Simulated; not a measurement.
# Si2La2Ru2, PBE: a self-consistent calculation at fixed positions

Program: an electronic-structure code (development build), plane waves with its own PAW datasets. The cell is strained, with displaced atoms. It was generated, and needn't be a real material.

## Input

Lengths are in Å, energies in eV and positions fractional. Keys for the starting density, mixing and convergence are left out.

```yaml
crystal:
  lattice:
    - [4.236324, 0.094737, -0.056994]
    - [0.094737, 4.309673, 0.031923]
    - [-0.095798, 0.053658, 7.057339]
  atoms:
    - { symbol: Si, position: [0.260141, 0.255126, 0.176621] }
    - { symbol: Si, position: [0.751791, 0.753251, 0.830134] }
    - { symbol: La, position: [0.257705, 0.249937, 0.673411] }
    - { symbol: La, position: [0.766438, 0.747382, 0.31729] }
    - { symbol: Ru, position: [0.751627, 0.247915, 0.993244] }
    - { symbol: Ru, position: [0.245167, 0.756498, 0.001946] }
kpoints:
  mp_grid: { grid: [4, 4, 3], shift: [0.0, 0.0, 0.0] }
magnetization:
  spin_polarized: false
scf:
  occupations: { method: tetrahedron }
  lower_state_search: "off"
hamiltonian:
  pseudopotentials: { kind: paw }
  xc: pbe
basis:
  ecutwfc: 420
```

## Result

- Free energy: -25533.7180 eV per cell, -4255.6197 eV per atom (its zero depends on the PAW datasets)
- Valence electrons: 62
- k-points at the start of the run: 26
- Spin: not polarised

Electrons near each atom are the smooth valence density's integral over a sphere (radii in Å: Si 1.40, La 1.40, Ru 1.40). The spheres may overlap, only waves up to 11 Å⁻¹ are summed, and the values aren't ionic charges.

| Atom | Electrons |
|---|---|
| Si 1 | 3.64 |
| Si 2 | 3.73 |
| La 3 | 8.27 |
| La 4 | 8.28 |
| Ru 5 | 15.35 |
| Ru 6 | 15.36 |

Long-wave Fourier components of the smooth valence density, as its integral over the cell times exp(-iG·r), in electrons:

| h k l | d, Å | Re | Im |
|---|---|---|---|
| 0 0 1 | 7.055 | 24.3 | 0.14 |
| 0 1 0 | 4.306 | 0.55 | -0.01 |
| 1 0 0 | 4.232 | 0.71 | -0.02 |
| 0 1 1 | 3.702 | 7.95 | 0.53 |
| 1 0 -1 | 3.674 | -5.64 | 0.99 |
| 0 1 -1 | 3.650 | -6.57 | 0.18 |
| 1 0 1 | 3.586 | 6.15 | -0.27 |
| 0 0 2 | 3.527 | 13.6 | 0.38 |
| 1 1 0 | 3.088 | 9.14 | 0.66 |
| 1 -1 0 | 2.953 | -9.21 | -1.13 |
| 1 1 -1 | 2.838 | 20.5 | -0.58 |
| 1 1 1 | 2.820 | 20.7 | 0.17 |
| 1 -1 -1 | 2.754 | -19.7 | 0.14 |
| 0 1 2 | 2.750 | -5.06 | -0.24 |

This state isn't known to be the ground state.
